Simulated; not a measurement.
# PdIn2, BLYP with spin-orbit coupling: a self-consistent calculation at fixed positions

Program: an electronic-structure code (development build), plane waves with its own PAW datasets. The cell is a known structure type with other elements put in, then strained and with its atoms displaced. It was generated, and needn't be a real material.

## Input

Lengths are in Å, energies in eV and positions fractional. Keys for the starting density, mixing and convergence are left out.

```yaml
crystal:
  lattice:
    - [-0.014159, 3.267458, 3.310163]
    - [3.141923, -0.033082, 3.329087]
    - [3.085245, 3.229703, 0.023596]
  atoms:
    - { symbol: Pd, position: [0.973246, 0.039567, 0.985659], spin: 1, spin_axis: [0.69074, 0.72308, 0.00528] }
    - { symbol: In, position: [0.276338, 0.267011, 0.217944] }
    - { symbol: In, position: [0.76047, 0.739444, 0.755872] }
kpoints:
  mp_grid: { grid: [5, 5, 5], shift: [0.0, 0.5, 0.0] }
magnetization:
  noncollinear: true
  spin_orbit: true
scf:
  occupations: { method: cold, width: 0.0205 }
hamiltonian:
  pseudopotentials: { kind: paw_fr }
  xc: blyp
basis:
  ecutwfc: 420
```

## Result

- Free energy: -18222.0966 eV per cell, -6074.0322 eV per atom (its zero depends on the PAW datasets)
- Energy extrapolated to zero smearing: -18222.0965 eV per cell
- Valence electrons: 44
- k-points at the start of the run: 125
- Spin: spinor wavefunctions, with every site's spin moment under 0.01 μB

Electrons near each atom are the smooth valence density's integral over a sphere (radii in Å: Pd 1.40, In 1.40). The spheres may overlap, only waves up to 11 Å⁻¹ are summed, and the values aren't ionic charges.

| Atom | Electrons |
|---|---|
| Pd 1 | 17.43 |
| In 2 | 11.53 |
| In 3 | 11.52 |

Long-wave Fourier components of the smooth valence density, as its integral over the cell times exp(-iG·r), in electrons:

| h k l | d, Å | Re | Im |
|---|---|---|---|
| 0 1 0 | 3.771 | 11.6 | -3.34 |
| 1 0 0 | 3.741 | 12.4 | 2.39 |
| 1 1 1 | 3.717 | 13.8 | 0.12 |
| 0 0 1 | 3.681 | 15.4 | 1.38 |
| 1 1 0 | 3.308 | -3.55 | 1.19 |
| 1 0 1 | 3.264 | -4.13 | 3.73 |
| 0 1 1 | 3.120 | -3.70 | -2.88 |
| 2 1 1 | 2.325 | 20.3 | -0.34 |
| 0 1 -1 | 2.321 | 19.8 | -4.16 |
| 1 2 1 | 2.285 | 19.8 | -2.93 |
| 1 -1 0 | 2.281 | 19.3 | 2.50 |
| 1 0 -1 | 2.255 | 19.4 | -1.48 |
| 1 1 2 | 2.231 | 19.5 | 1.17 |
| 1 2 0 | 1.992 | 8.98 | -2.67 |

This state isn't known to be the ground state.
